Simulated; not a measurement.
# TbPd3, PBE with spin-orbit coupling: a self-consistent calculation at fixed positions

Program: an electronic-structure code (development build), plane waves with its own PAW datasets. The cell matches entry 1537929 of the Crystallography Open Database, at 0.991 times its volume per atom.

## Input

Lengths are in Å, energies in eV and positions fractional. Keys for the starting density, mixing and convergence are left out.

```yaml
crystal:
  lattice:
    - [4.06129998, 0.0, 0.0]
    - [0.0, 4.06129998, 0.0]
    - [0.0, 0.0, 4.06129998]
  atoms:
    - { symbol: Tb, position: [0.0, 0.0, 0.0], spin: 6, spin_axis: [0.0, 0.0, 1.0] }
    - { symbol: Pd, position: [0.0, 0.5, 0.5], spin: 1, spin_axis: [0.0, 0.0, 1.0] }
    - { symbol: Pd, position: [0.5, 0.0, 0.5], spin: 1, spin_axis: [0.0, 0.0, 1.0] }
    - { symbol: Pd, position: [0.5, 0.5, 0.0], spin: 1, spin_axis: [0.0, 0.0, 1.0] }
kpoints:
  mp_grid: { grid: [5, 5, 5], shift: [0.0, 0.0, 0.0] }
magnetization:
  noncollinear: true
  spin_orbit: true
scf:
  occupations: { method: methfessel_paxton, width: 0.0225 }
hamiltonian:
  pseudopotentials: { kind: paw_fr }
  xc: pbe
basis:
  ecutwfc: 420
```

## Result

- Free energy: -30882.7983 eV per cell, -7720.6996 eV per atom (its zero depends on the PAW datasets)
- Energy extrapolated to zero smearing: -30882.7982 eV per cell
- Valence electrons: 73
- k-points at the start of the run: 18
- Spin: spinor wavefunctions
- Total spin moment of the cell: about (0.0, 0.0, 6.4) μB

Electrons near each atom are the smooth valence density's integral over a sphere (radii in Å: Tb 1.40, Pd 1.40). The spheres may overlap, only waves up to 11 Å⁻¹ are summed, and the values aren't ionic charges. The spin moments are the program's own, under a smooth weight round each atom that overlaps its neighbours', so an atom can show some of a neighbour's spin and they needn't add up to the total.

| Atom | Electrons | Spin moment (x, y, z), μB |
|---|---|---|
| Tb 1 | 16.96 | 0.00, 0.00, 5.79 |
| Pd 2 | 17.39 | 0.00, 0.00, 0.08 |
| Pd 3 | 17.39 | 0.00, 0.00, 0.08 |
| Pd 4 | 17.39 | 0.00, 0.00, 0.08 |

Long-wave Fourier components of the smooth valence density, as its integral over the cell times exp(-iG·r), in electrons:

| h k l | d, Å | Re | Im |
|---|---|---|---|
| 0 0 1 | 4.061 | -0.10 | 0.00 |
| 0 1 0 | 4.061 | -0.11 | 0.00 |
| 1 0 0 | 4.061 | -0.11 | 0.00 |
| 0 1 1 | 2.872 | -0.15 | 0.00 |
| 0 1 -1 | 2.872 | -0.15 | 0.00 |
| 1 0 1 | 2.872 | -0.15 | 0.00 |
| 1 0 -1 | 2.872 | -0.15 | 0.00 |
| 1 1 0 | 2.872 | -0.16 | 0.00 |
| 1 -1 0 | 2.872 | -0.16 | 0.00 |
| 1 1 1 | 2.345 | 36.5 | 0.00 |
| 1 1 -1 | 2.345 | 36.5 | 0.00 |
| 1 -1 1 | 2.345 | 36.5 | 0.00 |
| 1 -1 -1 | 2.345 | 36.5 | 0.00 |
| 0 0 2 | 2.031 | 30.4 | 0.00 |

This state isn't known to be the ground state. An open f shell has many self-consistent states, and a run often ends in a higher one.
